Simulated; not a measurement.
# Ti4Ca2O8, a composed functional: a self-consistent calculation at fixed positions

Program: an electronic-structure code (development build), plane waves with its own PAW datasets. The cell matches entry 1008077 of the Crystallography Open Database, at 1.040 times its volume per atom.

## Input

Lengths are in Å, energies in eV and positions fractional. Keys for the starting density, mixing and convergence are left out.

```yaml
crystal:
  lattice:
    - [0.0, 0.0, 3.177725]
    - [0.0, -10.108732, 0.0]
    - [4.928209, 0.0, 1.588862]
  atoms:
    - { symbol: Ti, position: [0.874, 0.935, 0.252] }
    - { symbol: Ti, position: [0.126, 0.065, 0.748] }
    - { symbol: Ti, position: [0.874, 0.565, 0.252] }
    - { symbol: Ti, position: [0.126, 0.435, 0.748] }
    - { symbol: Ca, position: [0.616, 0.75, 0.768] }
    - { symbol: Ca, position: [0.384, 0.25, 0.232] }
    - { symbol: O, position: [0.5, 0.0, 0.0] }
    - { symbol: O, position: [0.5, 0.5, 0.0] }
    - { symbol: O, position: [0.94, 0.75, 0.12] }
    - { symbol: O, position: [0.06, 0.25, 0.88] }
    - { symbol: O, position: [0.764, 0.1, 0.472] }
    - { symbol: O, position: [0.236, 0.9, 0.528] }
    - { symbol: O, position: [0.764, 0.4, 0.472] }
    - { symbol: O, position: [0.236, 0.6, 0.528] }
kpoints:
  mp_grid: { grid: [6, 2, 4], shift: [0.5, 0.5, 0.5] }
magnetization:
  spin_polarized: false
scf:
  occupations: { method: fermi_dirac }
  lower_state_search: "off"
hamiltonian:
  pseudopotentials: { kind: paw }
  xc: { exchange: r2scan, correlation: pbe }
basis:
  ecutwfc: 500
```

## Result

- Free energy: -18233.5217 eV per cell, -1302.3944 eV per atom (its zero depends on the PAW datasets)
- Energy extrapolated to zero smearing: -18233.4251 eV per cell
- Valence electrons: 116
- k-points at the start of the run: 12
- Spin: not polarised

Electrons near each atom are the smooth valence density's integral over a sphere (radii in Å: Ti 1.40, Ca 1.40, O 0.95). The spheres may overlap, only waves up to 11 Å⁻¹ are summed, and the values aren't ionic charges.

| Atom | Electrons |
|---|---|
| Ti 1 | 11.40 |
| Ti 2 | 11.40 |
| Ti 3 | 11.40 |
| Ti 4 | 11.40 |
| Ca 5 | 8.54 |
| Ca 6 | 8.54 |
| O 7 | 5.76 |
| O 8 | 5.76 |
| O 9 | 5.78 |
| O 10 | 5.78 |
| O 11 | 5.79 |
| O 12 | 5.79 |
| O 13 | 5.79 |
| O 14 | 5.79 |

Long-wave Fourier components of the smooth valence density, as its integral over the cell times exp(-iG·r), in electrons:

| h k l | d, Å | Re | Im |
|---|---|---|---|
| 0 2 0 | 5.054 | 17.7 | 0.00 |
| 0 0 1 | 4.928 | -1.42 | 0.00 |
| 0 1 1 | 4.430 | 5.19 | 0.00 |
| 0 1 -1 | 4.430 | -5.19 | 0.00 |
| 0 2 1 | 3.529 | -5.03 | 0.00 |
| 0 2 -1 | 3.529 | -5.03 | 0.00 |
| 1 0 0 | 3.024 | 13.1 | 0.00 |
| 1 0 1 | 3.024 | 13.1 | 0.00 |
| 1 1 0 | 2.897 | -7.98 | 0.00 |
| 1 1 1 | 2.897 | 7.98 | 0.00 |
| 1 -1 0 | 2.897 | 7.98 | 0.00 |
| 1 -1 1 | 2.897 | -7.98 | 0.00 |
| 0 3 1 | 2.782 | 27.2 | 0.00 |
| 0 3 -1 | 2.782 | -27.2 | 0.00 |

This state isn't known to be the ground state.
